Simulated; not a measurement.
# Ga2Ti2Fe4, a composed functional: a self-consistent calculation at fixed positions

Program: an electronic-structure code (development build), plane waves with its own PAW datasets. The cell is a slab in vacuum. It was generated, and needn't be a real material.

## Input

Lengths are in Å, energies in eV and positions fractional. Keys for the starting density, mixing and convergence are left out.

```yaml
crystal:
  lattice:
    - [4.112042, 0.0, 0.0]
    - [-2.168902, 6.783647, 0.0]
    - [0.0, 0.0, 13.296235]
  atoms:
    - { symbol: Ga, position: [0.193691, 0.691686, 0.081815] }
    - { symbol: Ga, position: [0.435357, 0.252991, 0.21194] }
    - { symbol: Ti, position: [0.54517, 0.451213, 0.015098] }
    - { symbol: Ti, position: [0.781751, 0.952871, 0.148994] }
    - { symbol: Fe, position: [0.334066, 0.070638, 0.052649] }
    - { symbol: Fe, position: [0.644429, 0.616513, 0.170187] }
    - { symbol: Fe, position: [0.994018, 0.359415, 0.103416] }
    - { symbol: Fe, position: [0.211919, 0.873256, 0.250886] }
kpoints:
  mp_grid: { grid: [5, 3, 1], shift: [0.5, 0.0, 0.0] }
magnetization:
  spin_polarized: false
scf:
  occupations: { method: fermi_dirac }
  lower_state_search: "off"
hamiltonian:
  pseudopotentials: { kind: paw }
  xc: { exchange: { rpbe: 0.28, b88: 0.72 }, correlation: pbe }
basis:
  ecutwfc: 420
```

## Result

- Free energy: -30534.2194 eV per cell, -3816.7774 eV per atom (its zero depends on the PAW datasets)
- Energy extrapolated to zero smearing: -30533.9856 eV per cell
- Valence electrons: 114
- k-points at the start of the run: 8
- Spin: not polarised

Electrons near each atom are the smooth valence density's integral over a sphere (radii in Å: Ga 1.40, Ti 1.40, Fe 1.40). The spheres may overlap, only waves up to 11 Å⁻¹ are summed, and the values aren't ionic charges.

| Atom | Electrons |
|---|---|
| Ga 1 | 12.47 |
| Ga 2 | 12.08 |
| Ti 3 | 10.98 |
| Ti 4 | 11.11 |
| Fe 5 | 15.54 |
| Fe 6 | 15.91 |
| Fe 7 | 15.82 |
| Fe 8 | 15.43 |

Long-wave Fourier components of the smooth valence density, as the integral over the cell of the density times exp(-iG·r), in electrons:

| h k l | d, Å | Re | Im |
|---|---|---|---|
| 0 0 1 | 13.296 | 67.3 | -73.2 |
| 0 1 0 | 6.784 | -1.08 | 1.72 |
| 0 0 2 | 6.648 | -4.22 | -63.8 |
| 0 1 1 | 6.043 | -1.49 | -8.80 |
| 0 1 -1 | 6.043 | -14.0 | -0.84 |
| 0 1 2 | 4.748 | -10.4 | -4.88 |
| 0 1 -2 | 4.748 | -9.87 | -17.2 |
| 0 0 3 | 4.432 | -17.7 | -18.2 |
| 1 -1 0 | 3.953 | 1.47 | -22.8 |
| 1 0 0 | 3.917 | -10.8 | -15.8 |
| 1 -1 1 | 3.789 | -14.8 | -9.72 |
| 1 -1 -1 | 3.789 | 14.3 | -5.80 |
| 1 0 1 | 3.757 | -14.3 | -2.09 |
| 1 0 -1 | 3.757 | 2.61 | -12.2 |

This state isn't known to be the ground state. Spin polarisation was switched off, and a magnetic state may lie much lower.
